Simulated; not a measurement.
# Ga4H4Sr2, PBE: a self-consistent calculation at fixed positions

Program: an electronic-structure code (development build), plane waves with its own PAW datasets. The cell is strained, with displaced atoms. It was generated, and needn't be a real material.

## Input

Lengths are in Å, energies in eV and positions fractional. Keys for the starting density, mixing and convergence are left out.

```yaml
crystal:
  lattice:
    - [6.276367, 3.622953, -0.041653]
    - [-2.145903, 3.716103, 0.015711]
    - [-0.030679, 0.001692, 4.564495]
  atoms:
    - { symbol: Ga, position: [0.155792, 0.497587, 0.478589] }
    - { symbol: Ga, position: [0.646861, 0.001128, 0.434028] }
    - { symbol: Ga, position: [0.341413, 0.967611, 0.530142] }
    - { symbol: Ga, position: [0.84752, 0.526459, 0.593076] }
    - { symbol: H, position: [0.174681, 0.494255, 0.108922] }
    - { symbol: H, position: [0.660877, 0.01995, 0.12762] }
    - { symbol: H, position: [0.339805, 0.009636, 0.878062] }
    - { symbol: H, position: [0.816888, 0.480015, 0.897841] }
    - { symbol: Sr, position: [0.976009, 0.991337, 0.98419] }
    - { symbol: Sr, position: [0.513817, 0.554582, 0.984412] }
kpoints:
  mp_grid: { grid: [3, 4, 4], shift: [0.0, 0.0, 0.0] }
magnetization:
  spin_polarized: false
scf:
  occupations: { method: fermi_dirac }
  lower_state_search: "off"
hamiltonian:
  pseudopotentials: { kind: paw }
  xc: pbe
basis:
  ecutwfc: 420
```

## Result

- Free energy: -22285.6809 eV per cell, -2228.5681 eV per atom (its zero depends on the PAW datasets)
- Energy extrapolated to zero smearing: -22285.6692 eV per cell
- Valence electrons: 76
- k-points at the start of the run: 26
- Spin: not polarised

Electrons near each atom are the smooth valence density's integral over a sphere (radii in Å: Ga 1.40, H 0.66, Sr 1.40). The spheres may overlap, only waves up to 11 Å⁻¹ are summed, and the values aren't ionic charges.

| Atom | Electrons |
|---|---|
| Ga 1 | 12.35 |
| Ga 2 | 12.61 |
| Ga 3 | 12.48 |
| Ga 4 | 12.60 |
| H 5 | 0.67 |
| H 6 | 0.81 |
| H 7 | 0.70 |
| H 8 | 0.80 |
| Sr 9 | 8.11 |
| Sr 10 | 8.13 |

Long-wave Fourier components of the smooth valence density, as its integral over the cell times exp(-iG·r), in electrons:

| h k l | d, Å | Re | Im |
|---|---|---|---|
| 1 0 0 | 7.247 | -0.44 | 1.34 |
| 0 0 1 | 4.564 | -24.7 | 3.55 |
| 0 1 0 | 4.291 | 0.29 | 5.95 |
| 1 0 -1 | 3.882 | 1.38 | -0.10 |
| 1 0 1 | 3.842 | -0.50 | 7.71 |
| 1 -1 0 | 3.692 | -13.5 | 2.16 |
| 1 1 0 | 3.692 | -13.1 | -1.45 |
| 2 0 0 | 3.623 | -4.74 | 0.30 |
| 0 1 1 | 3.138 | -1.90 | -7.05 |
| 0 1 -1 | 3.115 | 0.99 | 4.58 |
| 1 -1 -1 | 2.888 | 15.8 | 0.12 |
| 1 1 1 | 2.871 | 36.1 | -1.70 |
| 1 1 -1 | 2.870 | 14.9 | -0.91 |
| 1 -1 1 | 2.854 | 37.2 | 0.95 |

This state isn't known to be the ground state.
